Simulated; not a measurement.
# Mg4Er4, a composed functional: a self-consistent calculation at fixed positions

Program: an electronic-structure code (development build), plane waves with its own PAW datasets. The cell is strained, with displaced atoms. It was generated, and needn't be a real material.

## Input

Lengths are in Å, energies in eV and positions fractional. Keys for the starting density, mixing and convergence are left out.

```yaml
crystal:
  lattice:
    - [7.612325, 3.982819, -0.033568]
    - [0.087005, 7.791629, 0.233554]
    - [-0.075172, 0.116777, 3.851463]
  atoms:
    - { symbol: Mg, position: [0.23983, 0.13575, 0.51965] }
    - { symbol: Mg, position: [0.235578, 0.623901, 0.511834] }
    - { symbol: Mg, position: [0.748311, 0.379435, 0.565114] }
    - { symbol: Mg, position: [0.761334, 0.897123, 0.496593] }
    - { symbol: Er, position: [0.016417, 0.973097, 0.999093] }
    - { symbol: Er, position: [0.995608, 0.497717, 0.001019] }
    - { symbol: Er, position: [0.490826, 0.253391, 0.97857] }
    - { symbol: Er, position: [0.521989, 0.745478, 0.992329] }
kpoints:
  mp_grid: { grid: [3, 3, 5], shift: [0.5, 0.5, 0.0] }
magnetization:
  spin_polarized: false
scf:
  occupations: { method: fermi_dirac }
  lower_state_search: "off"
hamiltonian:
  pseudopotentials: { kind: paw }
  xc:
    exchange: { pbe: { weight: 1.0, kappa: 1.006, mu: 0.2376 } }
    correlation: lyp
basis:
  ecutwfc: 420
```

## Result

- Free energy: -56132.4102 eV per cell, -7016.5513 eV per atom (its zero depends on the PAW datasets)
- Energy extrapolated to zero smearing: -56131.2961 eV per cell
- Valence electrons: 128
- k-points at the start of the run: 23
- Spin: not polarised

Electrons near each atom are the smooth valence density's integral over a sphere (radii in Å: Mg 1.40, Er 1.40). The spheres may overlap, only waves up to 11 Å⁻¹ are summed, and the values aren't ionic charges.

| Atom | Electrons |
|---|---|
| Mg 1 | 8.95 |
| Mg 2 | 8.98 |
| Mg 3 | 8.96 |
| Mg 4 | 8.97 |
| Er 5 | 20.02 |
| Er 6 | 20.00 |
| Er 7 | 19.99 |
| Er 8 | 19.97 |

Long-wave Fourier components of the smooth valence density, as the integral over the cell of the density times exp(-iG·r), in electrons:

| h k l | d, Å | Re | Im |
|---|---|---|---|
| 1 0 0 | 7.563 | 2.13 | 0.13 |
| 1 1 0 | 6.988 | -2.25 | 2.33 |
| 0 1 0 | 6.850 | -1.12 | 1.83 |
| 2 1 0 | 4.279 | 5.27 | 0.32 |
| 1 -1 0 | 4.184 | 3.67 | -4.62 |
| 1 2 0 | 3.890 | 35.2 | 6.58 |
| 0 0 1 | 3.844 | 35.6 | 7.60 |
| 2 0 0 | 3.781 | 33.8 | -6.57 |
| 2 2 0 | 3.494 | -4.56 | 6.25 |
| 1 0 -1 | 3.484 | -0.05 | 3.44 |
| 0 1 1 | 3.460 | 2.25 | 1.12 |
| 0 2 0 | 3.425 | 0.73 | 5.21 |
| 1 1 1 | 3.420 | -1.32 | 0.35 |
| 1 0 1 | 3.372 | -2.69 | -2.18 |

This state isn't known to be the ground state. Spin polarisation was switched off, and a magnetic state may lie much lower.
